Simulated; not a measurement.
# Tl2Sn2, a composed functional: a self-consistent calculation at fixed positions

Program: an electronic-structure code (development build), plane waves with its own PAW datasets. The cell is strained, with displaced atoms. It was generated, and needn't be a real material.

## Input

Lengths are in Å, energies in eV and positions fractional. Keys for the starting density, mixing and convergence are left out.

```yaml
crystal:
  lattice:
    - [5.144387, 0.088945, -0.086576]
    - [0.088945, 5.291273, 0.148921]
    - [-0.074094, 0.127451, 4.445617]
  atoms:
    - { symbol: Tl, position: [0.587743, 0.516032, 0.060095] }
    - { symbol: Sn, position: [0.043456, 0.462598, 0.402676] }
    - { symbol: Sn, position: [0.530431, 0.980541, 0.494606] }
    - { symbol: Tl, position: [0.987489, 0.976104, 0.014425] }
kpoints:
  mp_grid: { grid: [4, 4, 4], shift: [0.0, 0.5, 0.0] }
magnetization:
  spin_polarized: false
scf:
  occupations: { method: fermi_dirac }
  lower_state_search: "off"
hamiltonian:
  pseudopotentials: { kind: paw }
  xc: { exchange: pbe, correlation: lyp }
basis:
  ecutwfc: 420
```

## Result

- Free energy: -34898.1549 eV per cell, -8724.5387 eV per atom (its zero depends on the PAW datasets)
- Energy extrapolated to zero smearing: -34898.1064 eV per cell
- Valence electrons: 54
- k-points at the start of the run: 32
- Spin: not polarised

Electrons near each atom are the smooth valence density's integral over a sphere (radii in Å: Tl 1.40, Sn 1.40). The spheres may overlap, only waves up to 11 Å⁻¹ are summed, and the values aren't ionic charges.

| Atom | Electrons |
|---|---|
| Tl 1 | 11.35 |
| Sn 2 | 12.18 |
| Sn 3 | 12.11 |
| Tl 4 | 11.30 |

Long-wave Fourier components of the smooth valence density, as its integral over the cell times exp(-iG·r), in electrons:

| h k l | d, Å | Re | Im |
|---|---|---|---|
| 0 1 0 | 5.282 | 0.16 | 1.31 |
| 1 0 0 | 5.140 | 1.26 | 5.22 |
| 0 0 1 | 4.438 | -0.97 | -10.7 |
| 1 1 0 | 3.751 | -4.18 | -2.19 |
| 1 -1 0 | 3.620 | -1.47 | 3.28 |
| 0 1 1 | 3.499 | -2.09 | 9.60 |
| 1 0 -1 | 3.419 | 3.06 | 7.64 |
| 0 1 -1 | 3.305 | -0.51 | -4.25 |
| 1 0 1 | 3.303 | 3.43 | 1.71 |
| 1 -1 -1 | 2.898 | 24.1 | -10.1 |
| 1 1 1 | 2.887 | 24.4 | -0.77 |
| 1 1 -1 | 2.843 | 26.3 | -5.21 |
| 1 -1 1 | 2.721 | 24.7 | -6.80 |
| 0 2 0 | 2.641 | 24.9 | 5.57 |

This state isn't known to be the ground state.
